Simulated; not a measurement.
# H2Hf, PBEsol: a self-consistent calculation at fixed positions

Program: an electronic-structure code (development build), plane waves with its own PAW datasets. The cell matches entry 2310961 of the Crystallography Open Database, at 1.045 times its volume per atom.

## Input

Lengths are in Å, energies in eV and positions fractional. Keys for the starting density, mixing and convergence are left out.

```yaml
crystal:
  lattice:
    - [-1.76482, 1.76482, 2.212875]
    - [1.76482, -1.76482, 2.212875]
    - [1.76482, 1.76482, -2.212875]
  atoms:
    - { symbol: H, position: [0.75, 0.25, 0.5] }
    - { symbol: H, position: [0.25, 0.75, 0.5] }
    - { symbol: Hf, position: [0.0, 0.0, 0.0] }
kpoints:
  mp_grid: { grid: [6, 6, 7], shift: [0.5, 0.5, 0.5] }
magnetization:
  spin_polarized: false
scf:
  occupations: { method: fermi_dirac }
  lower_state_search: "off"
hamiltonian:
  pseudopotentials: { kind: paw }
  xc: pbesol
basis:
  ecutwfc: 420
```

## Result

- Free energy: -15630.9247 eV per cell, -5210.3082 eV per atom (its zero depends on the PAW datasets)
- Energy extrapolated to zero smearing: -15630.9147 eV per cell
- Valence electrons: 28
- k-points at the start of the run: 75
- Spin: not polarised

Electrons near each atom are the smooth valence density's integral over a sphere (radii in Å: H 0.66, Hf 1.40). The spheres may overlap, only waves up to 11 Å⁻¹ are summed, and the values aren't ionic charges.

| Atom | Electrons |
|---|---|
| H 1 | 0.71 |
| H 2 | 0.71 |
| Hf 3 | 24.08 |

Long-wave Fourier components of the smooth valence density, as its integral over the cell times exp(-iG·r), in electrons:

| h k l | d, Å | Re | Im |
|---|---|---|---|
| 0 1 0 | 2.760 | 16.3 | 0.00 |
| 0 1 -1 | 2.760 | 16.3 | 0.00 |
| 1 0 0 | 2.760 | 16.3 | 0.00 |
| 1 0 -1 | 2.760 | 16.3 | 0.00 |
| 0 0 1 | 2.496 | 14.0 | 0.00 |
| 1 -1 0 | 2.496 | 14.0 | 0.00 |
| 1 1 -1 | 2.213 | 12.5 | 0.00 |
| 1 -1 1 | 1.765 | 11.0 | 0.00 |
| 1 -1 -1 | 1.765 | 11.0 | 0.00 |
| 0 2 -1 | 1.656 | 10.0 | 0.00 |
| 1 1 0 | 1.656 | 10.0 | 0.00 |
| 1 1 -2 | 1.656 | 10.0 | 0.00 |
| 2 0 -1 | 1.656 | 10.0 | 0.00 |
| 0 1 1 | 1.487 | 7.69 | 0.00 |

This state isn't known to be the ground state.
